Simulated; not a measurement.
# Sn4Ga2Nb10, r2SCAN +U: a self-consistent calculation at fixed positions

Program: an electronic-structure code (development build), plane waves with its own PAW datasets. The cell is disordered. It was generated, and needn't be a real material.

## Input

Lengths are in Å, energies in eV and positions fractional. Keys for the starting density, mixing and convergence are left out.

```yaml
crystal:
  lattice:
    - [6.724435, -0.427545, -0.302662]
    - [-0.327382, 7.154405, 0.355054]
    - [0.824051, -0.793613, 6.618614]
  atoms:
    - { symbol: Sn, position: [0.37395, 0.57066, 0.829076] }
    - { symbol: Sn, position: [0.130044, 0.853125, 0.938027] }
    - { symbol: Sn, position: [0.788137, 0.208964, 0.421884] }
    - { symbol: Sn, position: [0.20011, 0.129627, 0.691882] }
    - { symbol: Ga, position: [0.251079, 0.49349, 0.272777] }
    - { symbol: Ga, position: [0.537625, 0.021688, 0.637495] }
    - { symbol: Nb, position: [0.103555, 0.014523, 0.314876] }
    - { symbol: Nb, position: [0.456704, 0.216319, 0.155758] }
    - { symbol: Nb, position: [0.802065, 0.036242, 0.047515] }
    - { symbol: Nb, position: [0.682195, 0.345364, 0.805568] }
    - { symbol: Nb, position: [0.562756, 0.49817, 0.462511] }
    - { symbol: Nb, position: [0.821866, 0.661125, 0.151818] }
    - { symbol: Nb, position: [0.130633, 0.714536, 0.558583] }
    - { symbol: Nb, position: [0.745226, 0.743953, 0.75405] }
    - { symbol: Nb, position: [0.049773, 0.367242, 0.983015] }
    - { symbol: Nb, position: [0.437943, 0.812357, 0.160189] }
kpoints:
  mp_grid: { grid: [3, 3, 3], shift: [0.5, 0.0, 0.5] }
magnetization:
  spin_polarized: false
scf:
  occupations: { method: fermi_dirac, width: 0.0748 }
  lower_state_search: "off"
hamiltonian:
  pseudopotentials: { kind: paw }
  xc: r2scan
  hubbard:
    projectors: all-electron-ortho-atomic
    sites: [{ species: Nb, l: d, u_eff: 0.89 }]
basis:
  ecutwfc: 500
```

## Result

- Free energy: -77349.3846 eV per cell, -4834.3365 eV per atom (its zero depends on the PAW datasets)
- Energy extrapolated to zero smearing: -77349.2479 eV per cell
- Valence electrons: 212
- k-points at the start of the run: 14
- Spin: not polarised

Electrons near each atom are the smooth valence density's integral over a sphere (radii in Å: Sn 1.40, Ga 1.40, Nb 1.40). The spheres may overlap, only waves up to 11 Å⁻¹ are summed, and the values aren't ionic charges.

| Atom | Electrons |
|---|---|
| Sn 1 | 12.77 |
| Sn 2 | 12.84 |
| Sn 3 | 12.66 |
| Sn 4 | 12.56 |
| Ga 5 | 12.55 |
| Ga 6 | 12.27 |
| Nb 7 | 11.51 |
| Nb 8 | 11.40 |
| Nb 9 | 11.60 |
| Nb 10 | 11.47 |
| Nb 11 | 11.52 |
| Nb 12 | 11.31 |
| Nb 13 | 11.36 |
| Nb 14 | 11.46 |
| Nb 15 | 11.50 |
| Nb 16 | 11.40 |

Eigenvalues of the Hubbard occupation matrices (for one spin):

- Nb 7 4d: 0.34 0.41 0.44 0.49 0.53
- Nb 8 4d: 0.31 0.36 0.41 0.50 0.55
- Nb 9 4d: 0.33 0.43 0.45 0.46 0.54
- Nb 10 4d: 0.33 0.38 0.45 0.51 0.52
- Nb 11 4d: 0.30 0.37 0.46 0.47 0.60
- Nb 12 4d: 0.30 0.37 0.40 0.50 0.55
- Nb 13 4d: 0.29 0.38 0.43 0.51 0.56
- Nb 14 4d: 0.33 0.37 0.42 0.49 0.58
- Nb 15 4d: 0.34 0.35 0.43 0.55 0.58
- Nb 16 4d: 0.36 0.39 0.42 0.45 0.53

Long-wave Fourier components of the smooth valence density, as its integral over the cell times exp(-iG·r), in electrons:

| h k l | d, Å | Re | Im |
|---|---|---|---|
| 0 1 0 | 7.111 | 2.62 | 2.03 |
| 1 0 0 | 6.683 | -5.92 | -5.80 |
| 0 0 1 | 6.678 | 11.5 | 1.19 |
| 1 -1 0 | 5.148 | 1.28 | -3.01 |
| 0 1 -1 | 5.036 | 3.64 | 6.44 |
| 1 0 1 | 4.919 | 6.01 | -5.33 |
| 0 1 1 | 4.715 | -4.90 | 9.03 |
| 1 1 0 | 4.633 | 20.2 | 7.21 |
| 1 0 -1 | 4.550 | 12.8 | 4.05 |
| 1 -1 1 | 4.308 | 11.6 | 8.35 |
| 1 -1 -1 | 3.880 | -5.40 | 7.79 |
| 1 1 1 | 3.826 | -3.14 | -0.90 |
| 1 1 -1 | 3.787 | -16.0 | 4.29 |
| 0 2 0 | 3.555 | 1.88 | -12.2 |

This state isn't known to be the ground state.
